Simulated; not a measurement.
# SrCd2Te2, a composed functional: a self-consistent calculation at fixed positions

Program: an electronic-structure code (development build), plane waves with its own PAW datasets. The cell is a known structure type with other elements put in, then strained and with its atoms displaced. It was generated, and needn't be a real material.

## Input

Lengths are in Å, energies in eV and positions fractional. Keys for the starting density, mixing and convergence are left out.

```yaml
crystal:
  lattice:
    - [2.380664, 4.153348, -0.004113]
    - [-2.391431, 4.159565, -0.014145]
    - [0.016663, -0.017509, 7.908199]
  atoms:
    - { symbol: Sr, position: [0.000943, 0.993667, 0.991987] }
    - { symbol: Cd, position: [0.314117, 0.337253, 0.629725] }
    - { symbol: Cd, position: [0.676801, 0.653846, 0.375832] }
    - { symbol: Te, position: [0.331586, 0.327409, 0.250476] }
    - { symbol: Te, position: [0.643368, 0.676129, 0.742279] }
kpoints:
  mp_grid: { grid: [3, 3, 1], shift: [0, 0, 0] }
magnetization:
  spin_polarized: false
scf:
  occupations: { method: fermi_dirac }
hamiltonian:
  pseudopotentials: { kind: paw }
  xc:
    exchange: pbe
    correlation: pbe
    exx: { coeff: 0.278, omega: 0.148 }
basis:
  ecutwfc: 420
```

## Result

The hybrid ran on the mesh above. Its free energy and density were then corrected to a 4×4×3 mesh, by adding the change that a PBE run showed between the two meshes.

- Free energy: -34036.3599 eV per cell, -6807.2720 eV per atom (its zero depends on the PAW datasets)
- Valence electrons: 82
- k-points at the start of the run: 5
- Spin: not polarised

Electrons near each atom are the smooth valence density's integral over a sphere (radii in Å: Sr 1.40, Cd 1.40, Te 1.40). The spheres may overlap, only waves up to 11 Å⁻¹ are summed, and the values aren't ionic charges.

| Atom | Electrons |
|---|---|
| Sr 1 | 7.98 |
| Cd 2 | 18.74 |
| Cd 3 | 18.72 |
| Te 4 | 14.17 |
| Te 5 | 14.19 |

Long-wave Fourier components of the smooth valence density, as its integral over the cell times exp(-iG·r), in electrons:

| h k l | d, Å | Re | Im |
|---|---|---|---|
| 0 0 1 | 7.908 | -18.3 | 0.88 |
| 1 1 0 | 4.156 | -22.2 | -1.51 |
| 0 1 0 | 4.143 | -22.0 | -0.13 |
| 1 0 0 | 4.134 | -20.3 | -1.47 |
| 0 0 2 | 3.954 | -17.8 | -0.41 |
| 1 1 -1 | 3.686 | 16.2 | 1.24 |
| 0 1 -1 | 3.679 | 18.8 | -1.04 |
| 1 1 1 | 3.672 | 18.0 | 1.96 |
| 1 0 1 | 3.666 | 16.2 | -1.26 |
| 1 0 -1 | 3.661 | 13.2 | 0.22 |
| 0 1 1 | 3.661 | 16.0 | 0.60 |
| 1 1 -2 | 2.871 | -7.79 | -2.07 |
| 0 1 -2 | 2.869 | 33.9 | 0.71 |
| 1 0 2 | 2.860 | -8.39 | 1.89 |

This state isn't known to be the ground state.
